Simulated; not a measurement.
# Au2Sn2, ωPBEh: a self-consistent calculation at fixed positions

Program: an electronic-structure code (development build), plane waves with its own PAW datasets. The cell is a known structure type with other elements put in, then strained and with its atoms displaced. It was generated, and needn't be a real material.

## Input

Lengths are in Å, energies in eV and positions fractional. Keys for the starting density, mixing and convergence are left out.

```yaml
crystal:
  lattice:
    - [4.207767, 0.008372, 0.011935]
    - [-2.096633, 3.67812, -0.016377]
    - [0.015832, -0.015943, 5.515189]
  atoms:
    - { symbol: Au, position: [0.912254, 0.961381, 0.997939] }
    - { symbol: Au, position: [0.015803, 0.985951, 0.496189] }
    - { symbol: Sn, position: [0.308807, 0.639622, 0.248187] }
    - { symbol: Sn, position: [0.658371, 0.284816, 0.764803] }
kpoints:
  mp_grid: { grid: [3, 3, 2], shift: [0, 0, 0] }
magnetization:
  spin_polarized: false
scf:
  occupations: { method: fermi_dirac }
hamiltonian:
  pseudopotentials: { kind: paw }
  xc: wpbeh
basis:
  ecutwfc: 420
```

## Result

The hybrid ran on the mesh above. Its free energy and density were then corrected to a 5×5×3 mesh, by adding the change that a PBE run showed between the two meshes.

- Free energy: -38331.8932 eV per cell, -9582.9733 eV per atom (its zero depends on the PAW datasets)
- Valence electrons: 66
- k-points at the start of the run: 10
- Spin: not polarised

Electrons near each atom are the smooth valence density's integral over a sphere (radii in Å: Au 1.40, Sn 1.40). The spheres may overlap, only waves up to 11 Å⁻¹ are summed, and the values aren't ionic charges.

| Atom | Electrons |
|---|---|
| Au 1 | 18.14 |
| Au 2 | 18.03 |
| Sn 3 | 12.30 |
| Sn 4 | 12.33 |

Long-wave Fourier components of the smooth valence density, as its integral over the cell times exp(-iG·r), in electrons:

| h k l | d, Å | Re | Im |
|---|---|---|---|
| 0 0 1 | 5.515 | 1.20 | -0.23 |
| 0 1 0 | 3.682 | 18.7 | 2.51 |
| 1 0 0 | 3.660 | 16.5 | 4.89 |
| 1 -1 0 | 3.647 | 15.1 | 3.11 |
| 0 1 -1 | 3.071 | -14.9 | -2.21 |
| 0 1 1 | 3.054 | 13.8 | 4.48 |
| 1 -1 1 | 3.053 | 12.0 | 3.56 |
| 1 0 1 | 3.052 | -16.8 | 6.37 |
| 1 0 -1 | 3.046 | 12.5 | 9.65 |
| 1 -1 -1 | 3.031 | -13.8 | 7.24 |
| 0 0 2 | 2.757 | 6.74 | 2.04 |
| 0 1 -2 | 2.213 | 20.2 | 3.38 |
| 1 -1 2 | 2.208 | 23.7 | -0.17 |
| 1 0 2 | 2.205 | 19.3 | 4.20 |

This state isn't known to be the ground state.
